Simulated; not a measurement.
# Pd3Zn3Pr3, PBE: a self-consistent calculation at fixed positions

Program: an electronic-structure code (development build), plane waves with its own PAW datasets. The cell is a known structure type with other elements put in, then strained and with its atoms displaced. It was generated, and needn't be a real material.

## Input

Lengths are in Å, energies in eV and positions fractional. Keys for the starting density, mixing and convergence are left out.

```yaml
crystal:
  lattice:
    - [7.224248, 3.5e-05, -0.000123]
    - [-3.612093, 6.256371, 0.000151]
    - [-6.4e-05, 5.4e-05, 3.798801]
  atoms:
    - { symbol: Pd, position: [0.342664, 0.64948, 0.935799] }
    - { symbol: Pd, position: [0.657863, 0.348785, 0.99307] }
    - { symbol: Zn, position: [0.236372, 0.003177, 0.942719] }
    - { symbol: Zn, position: [0.787458, 0.738646, 0.036452] }
    - { symbol: Zn, position: [0.99255, 0.258592, 0.951765] }
    - { symbol: Pd, position: [0.017195, 0.036488, 0.523483] }
    - { symbol: Pr, position: [0.632247, 0.023688, 0.48853] }
    - { symbol: Pr, position: [0.407104, 0.383888, 0.477876] }
    - { symbol: Pr, position: [0.962289, 0.584843, 0.498618] }
kpoints:
  mp_grid: { grid: [3, 3, 5], shift: [0.0, 0.0, 0.5] }
magnetization:
  spin_polarized: false
scf:
  occupations: { method: fermi_dirac }
  lower_state_search: "off"
hamiltonian:
  pseudopotentials: { kind: paw }
  xc: pbe
basis:
  ecutwfc: 420
```

## Result

- Free energy: -51681.6235 eV per cell, -5742.4026 eV per atom (its zero depends on the PAW datasets)
- Energy extrapolated to zero smearing: -51681.0395 eV per cell
- Valence electrons: 129
- k-points at the start of the run: 23
- Spin: not polarised

Electrons near each atom are the smooth valence density's integral over a sphere (radii in Å: Pd 1.40, Zn 1.40, Pr 1.40). The spheres may overlap, only waves up to 11 Å⁻¹ are summed, and the values aren't ionic charges.

| Atom | Electrons |
|---|---|
| Pd 1 | 17.32 |
| Pd 2 | 17.67 |
| Zn 3 | 11.46 |
| Zn 4 | 11.51 |
| Zn 5 | 11.58 |
| Pd 6 | 17.61 |
| Pr 7 | 10.53 |
| Pr 8 | 10.67 |
| Pr 9 | 10.62 |

Long-wave Fourier components of the smooth valence density, as the integral over the cell of the density times exp(-iG·r), in electrons:

| h k l | d, Å | Re | Im |
|---|---|---|---|
| 1 0 0 | 6.256 | 7.13 | 2.93 |
| 0 1 0 | 6.256 | -0.15 | -7.20 |
| 1 -1 0 | 6.256 | 9.74 | -3.46 |
| 0 0 1 | 3.799 | 17.5 | 10.4 |
| 1 1 0 | 3.612 | 21.4 | -6.61 |
| 2 -1 0 | 3.612 | 23.6 | -0.67 |
| 1 -2 0 | 3.612 | 17.8 | 0.75 |
| 1 -1 -1 | 3.247 | -4.97 | -1.04 |
| 0 1 1 | 3.247 | -13.9 | 5.77 |
| 1 0 -1 | 3.247 | -19.5 | -2.23 |
| 1 0 1 | 3.247 | -2.21 | 2.26 |
| 0 1 -1 | 3.247 | -15.9 | 1.86 |
| 1 -1 1 | 3.247 | -13.6 | -5.84 |
| 2 0 0 | 3.128 | 1.60 | 3.05 |

This state isn't known to be the ground state. Spin polarisation was switched off, and a magnetic state may lie much lower.
